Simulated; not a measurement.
# ErCu3, a composed functional: a self-consistent calculation at fixed positions

Program: an electronic-structure code (development build), plane waves with its own PAW datasets. The cell is a known structure type with other elements put in, at an estimated volume. It was generated, and needn't be a real material.

## Input

Lengths are in Å, energies in eV and positions fractional. Keys for the starting density, mixing and convergence are left out.

```yaml
crystal:
  lattice:
    - [4.02544557, 0.0, 0.0]
    - [0.0, 4.02544557, 0.0]
    - [0.0, 0.0, 4.02544557]
  atoms:
    - { symbol: Er, position: [0.0, 0.0, 0.0] }
    - { symbol: Cu, position: [0.0, 0.5, 0.5] }
    - { symbol: Cu, position: [0.5, 0.0, 0.5] }
    - { symbol: Cu, position: [0.5, 0.5, 0.0] }
kpoints:
  mp_grid: { grid: [5, 5, 5], shift: [0.5, 0.5, 0.5] }
magnetization:
  spin_polarized: false
scf:
  occupations: { method: cold, width: 0.0753 }
  lower_state_search: "off"
hamiltonian:
  pseudopotentials: { kind: paw }
  xc:
    exchange: { pbe: { weight: 1.0, kappa: 0.577, mu: 0.171 } }
    correlation: { pbe: { weight: 1.0, beta: 0.056 } }
basis:
  ecutwfc: 420
```

## Result

- Free energy: -31837.1085 eV per cell, -7959.2771 eV per atom (its zero depends on the PAW datasets)
- Energy extrapolated to zero smearing: -31837.1118 eV per cell
- Valence electrons: 79
- k-points at the start of the run: 10
- Spin: not polarised

Electrons near each atom are the smooth valence density's integral over a sphere (radii in Å: Er 1.40, Cu 1.40). The spheres may overlap, only waves up to 11 Å⁻¹ are summed, and the values aren't ionic charges.

| Atom | Electrons |
|---|---|
| Er 1 | 20.06 |
| Cu 2 | 18.32 |
| Cu 3 | 18.32 |
| Cu 4 | 18.32 |

Long-wave Fourier components of the smooth valence density, as its integral over the cell times exp(-iG·r), in electrons:

| h k l | d, Å | Re | Im |
|---|---|---|---|
| 0 0 1 | 4.025 | 0.79 | 0.00 |
| 0 1 0 | 4.025 | 0.79 | 0.00 |
| 1 0 0 | 4.025 | 0.79 | 0.00 |
| 0 1 1 | 2.846 | -0.12 | 0.00 |
| 0 1 -1 | 2.846 | -0.12 | 0.00 |
| 1 0 1 | 2.846 | -0.12 | 0.00 |
| 1 0 -1 | 2.846 | -0.12 | 0.00 |
| 1 1 0 | 2.846 | -0.12 | 0.00 |
| 1 -1 0 | 2.846 | -0.12 | 0.00 |
| 1 1 1 | 2.324 | 49.8 | 0.00 |
| 1 1 -1 | 2.324 | 49.8 | 0.00 |
| 1 -1 1 | 2.324 | 49.8 | 0.00 |
| 1 -1 -1 | 2.324 | 49.8 | 0.00 |
| 0 0 2 | 2.013 | 44.6 | 0.00 |

This state isn't known to be the ground state.
